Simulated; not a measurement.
# Ni2AuSb2, a composed functional: a self-consistent calculation at fixed positions

Program: an electronic-structure code (development build), plane waves with its own PAW datasets. The cell is a known structure type with other elements put in, at an estimated volume. It was generated, and needn't be a real material.

## Input

Lengths are in Å, energies in eV and positions fractional. Keys for the starting density, mixing and convergence are left out.

```yaml
crystal:
  lattice:
    - [2.089699, 3.619461, 0.0]
    - [-2.089699, 3.619461, 0.0]
    - [0.0, 0.0, 7.166274]
  atoms:
    - { symbol: Ni, position: [0.3333, 0.3334, 0.6311] }
    - { symbol: Ni, position: [0.6667, 0.6666, 0.3689] }
    - { symbol: Au, position: [0.0, 0.0, 0.0] }
    - { symbol: Sb, position: [0.3333, 0.3334, 0.2688] }
    - { symbol: Sb, position: [0.6667, 0.6666, 0.7312] }
kpoints:
  mp_grid: { grid: [5, 5, 3], shift: [0.0, 0.0, 0.0] }
magnetization:
  spin_polarized: false
scf:
  occupations: { method: fermi_dirac }
  lower_state_search: "off"
hamiltonian:
  pseudopotentials: { kind: paw }
  xc: { exchange: slater, correlation: vwn5 }
basis:
  ecutwfc: 420
```

## Result

- Free energy: -37084.6780 eV per cell, -7416.9356 eV per atom (its zero depends on the PAW datasets)
- Energy extrapolated to zero smearing: -37084.6142 eV per cell
- Valence electrons: 85
- k-points at the start of the run: 24
- Spin: not polarised

Electrons near each atom are the smooth valence density's integral over a sphere (radii in Å: Ni 1.38, Au 1.40, Sb 1.40). The spheres may overlap, only waves up to 11 Å⁻¹ are summed, and the values aren't ionic charges.

| Atom | Electrons |
|---|---|
| Ni 1 | 17.65 |
| Ni 2 | 17.65 |
| Au 3 | 17.64 |
| Sb 4 | 13.20 |
| Sb 5 | 13.20 |

Long-wave Fourier components of the smooth valence density, as its integral over the cell times exp(-iG·r), in electrons:

| h k l | d, Å | Re | Im |
|---|---|---|---|
| 0 0 1 | 7.166 | -8.97 | 0.00 |
| 0 1 0 | 3.619 | -11.4 | 0.00 |
| 1 1 0 | 3.619 | -11.3 | 0.00 |
| 1 0 0 | 3.619 | -11.3 | 0.00 |
| 0 0 2 | 3.583 | -8.41 | 0.00 |
| 0 1 1 | 3.231 | 24.9 | 0.00 |
| 0 1 -1 | 3.231 | 21.3 | 0.00 |
| 1 1 1 | 3.231 | 21.3 | 0.00 |
| 1 1 -1 | 3.231 | 24.9 | 0.00 |
| 1 0 1 | 3.231 | 24.9 | 0.00 |
| 1 0 -1 | 3.231 | 21.3 | 0.00 |
| 0 1 2 | 2.546 | -0.07 | 0.00 |
| 0 1 -2 | 2.546 | 36.6 | 0.00 |
| 1 1 2 | 2.546 | 36.6 | 0.00 |

This state isn't known to be the ground state.
